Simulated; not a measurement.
# Hg2Tl, a composed functional: a self-consistent calculation at fixed positions

Program: an electronic-structure code (development build), plane waves with its own PAW datasets. The cell is a known structure type with other elements put in, at an estimated volume, with no exact symmetry. It was generated, and needn't be a real material.

## Input

Lengths are in Å, energies in eV and positions fractional. Keys for the starting density, mixing and convergence are left out.

```yaml
crystal:
  lattice:
    - [3.25995926, 0.06463873, 0.11718606]
    - [0.06463873, 3.45907616, 0.13739956]
    - [0.24178331, 0.28348954, 6.9432993]
  atoms:
    - { symbol: Hg, position: [0.507638, 0.523495, 0.283499] }
    - { symbol: Hg, position: [0.569335, 0.522546, 0.688015] }
    - { symbol: Tl, position: [0.994761, 0.95946, 0.011999] }
kpoints:
  mp_grid: { grid: [6, 5, 3], shift: [0.5, 0.0, 0.5] }
magnetization:
  spin_polarized: false
scf:
  occupations: { method: fermi_dirac }
  lower_state_search: "off"
hamiltonian:
  pseudopotentials: { kind: paw }
  xc:
    exchange: { pbe: { weight: 1.0, kappa: 0.769, mu: 0.1704 } }
    correlation: pbe
basis:
  ecutwfc: 420
```

## Result

- Free energy: -38822.7675 eV per cell, -12940.9225 eV per atom (its zero depends on the PAW datasets)
- Energy extrapolated to zero smearing: -38822.7481 eV per cell
- Valence electrons: 53
- k-points at the start of the run: 45
- Spin: not polarised

Electrons near each atom are the smooth valence density's integral over a sphere (radii in Å: Hg 1.40, Tl 1.40). The spheres may overlap, only waves up to 11 Å⁻¹ are summed, and the values aren't ionic charges.

| Atom | Electrons |
|---|---|
| Hg 1 | 18.62 |
| Hg 2 | 18.54 |
| Tl 3 | 11.34 |

Long-wave Fourier components of the smooth valence density, as its integral over the cell times exp(-iG·r), in electrons:

| h k l | d, Å | Re | Im |
|---|---|---|---|
| 0 0 1 | 6.914 | 0.60 | -1.79 |
| 0 0 2 | 3.457 | -14.7 | -5.28 |
| 0 1 0 | 3.449 | -19.8 | 5.99 |
| 1 0 0 | 3.252 | -17.9 | 6.50 |
| 0 1 1 | 3.188 | 15.0 | 0.87 |
| 1 0 1 | 3.024 | 9.56 | -0.70 |
| 0 1 -1 | 2.994 | 13.6 | 0.54 |
| 1 0 -1 | 2.868 | 17.3 | -2.98 |
| 0 1 2 | 2.543 | 23.2 | 1.19 |
| 1 0 2 | 2.454 | 24.1 | -1.80 |
| 1 1 0 | 2.408 | 23.2 | -5.97 |
| 1 1 1 | 2.352 | 2.87 | 1.70 |
| 0 1 -2 | 2.351 | 19.9 | -3.18 |
| 1 -1 0 | 2.327 | 23.6 | -2.91 |

This state isn't known to be the ground state.
